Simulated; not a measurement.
# La2S2Sb2Se, r2SCAN: a self-consistent calculation at fixed positions

Program: an electronic-structure code (development build), plane waves with its own PAW datasets. The cell is a crystal's, with a point defect. It was generated, and needn't be a real material.

## Input

Lengths are in Å, energies in eV and positions fractional. Keys for the starting density, mixing and convergence are left out.

```yaml
crystal:
  lattice:
    - [4.258125, -0.030228, -0.077908]
    - [-0.030228, 4.234572, 0.12047]
    - [-0.172296, 0.266422, 9.700538]
  atoms:
    - { symbol: La, position: [0.02176, 0.497881, 0.272084] }
    - { symbol: La, position: [0.493475, 0.974992, 0.723886] }
    - { symbol: S, position: [0.981726, 0.487959, 0.630344] }
    - { symbol: S, position: [0.516934, 0.996402, 0.374393] }
    - { symbol: Sb, position: [0.983297, 0.99036, 0.005933] }
    - { symbol: Sb, position: [0.500516, 0.528531, 0.000192] }
    - { symbol: Se, position: [0.532928, 0.998096, 0.174341] }
kpoints:
  mp_grid: { grid: [4, 4, 2], shift: [0.0, 0.0, 0.0] }
magnetization:
  spin_polarized: false
scf:
  occupations: { method: fermi_dirac }
  lower_state_search: "off"
hamiltonian:
  pseudopotentials: { kind: paw }
  xc: r2scan
basis:
  ecutwfc: 500
```

## Result

- Free energy: -32821.4882 eV per cell, -4688.7840 eV per atom (its zero depends on the PAW datasets)
- Energy extrapolated to zero smearing: -32821.4347 eV per cell
- Valence electrons: 80
- k-points at the start of the run: 20
- Spin: not polarised

Electrons near each atom are the smooth valence density's integral over a sphere (radii in Å: La 1.40, S 1.32, Sb 1.40, Se 1.40). The spheres may overlap, only waves up to 11 Å⁻¹ are summed, and the values aren't ionic charges.

| Atom | Electrons |
|---|---|
| La 1 | 8.23 |
| La 2 | 8.09 |
| S 3 | 5.26 |
| S 4 | 5.76 |
| Sb 5 | 13.34 |
| Sb 6 | 13.33 |
| Se 7 | 15.92 |

Long-wave Fourier components of the smooth valence density, as its integral over the cell times exp(-iG·r), in electrons:

| h k l | d, Å | Re | Im |
|---|---|---|---|
| 0 0 1 | 9.684 | 24.5 | -14.0 |
| 0 0 2 | 4.842 | 2.22 | -12.4 |
| 1 0 0 | 4.256 | -12.5 | 3.67 |
| 0 1 0 | 4.229 | 12.7 | 3.52 |
| 0 1 1 | 3.957 | 5.22 | -2.97 |
| 1 0 -1 | 3.948 | -7.28 | -2.70 |
| 1 0 1 | 3.846 | -3.72 | 6.54 |
| 0 1 -1 | 3.799 | 6.12 | 8.35 |
| 0 1 2 | 3.277 | -6.12 | -4.89 |
| 1 0 -2 | 3.254 | 4.08 | -4.53 |
| 0 0 3 | 3.228 | 15.5 | 0.46 |
| 1 0 2 | 3.142 | 8.17 | 5.28 |
| 0 1 -2 | 3.101 | -6.19 | 7.95 |
| 1 -1 0 | 3.019 | -6.15 | 5.63 |

This state isn't known to be the ground state.
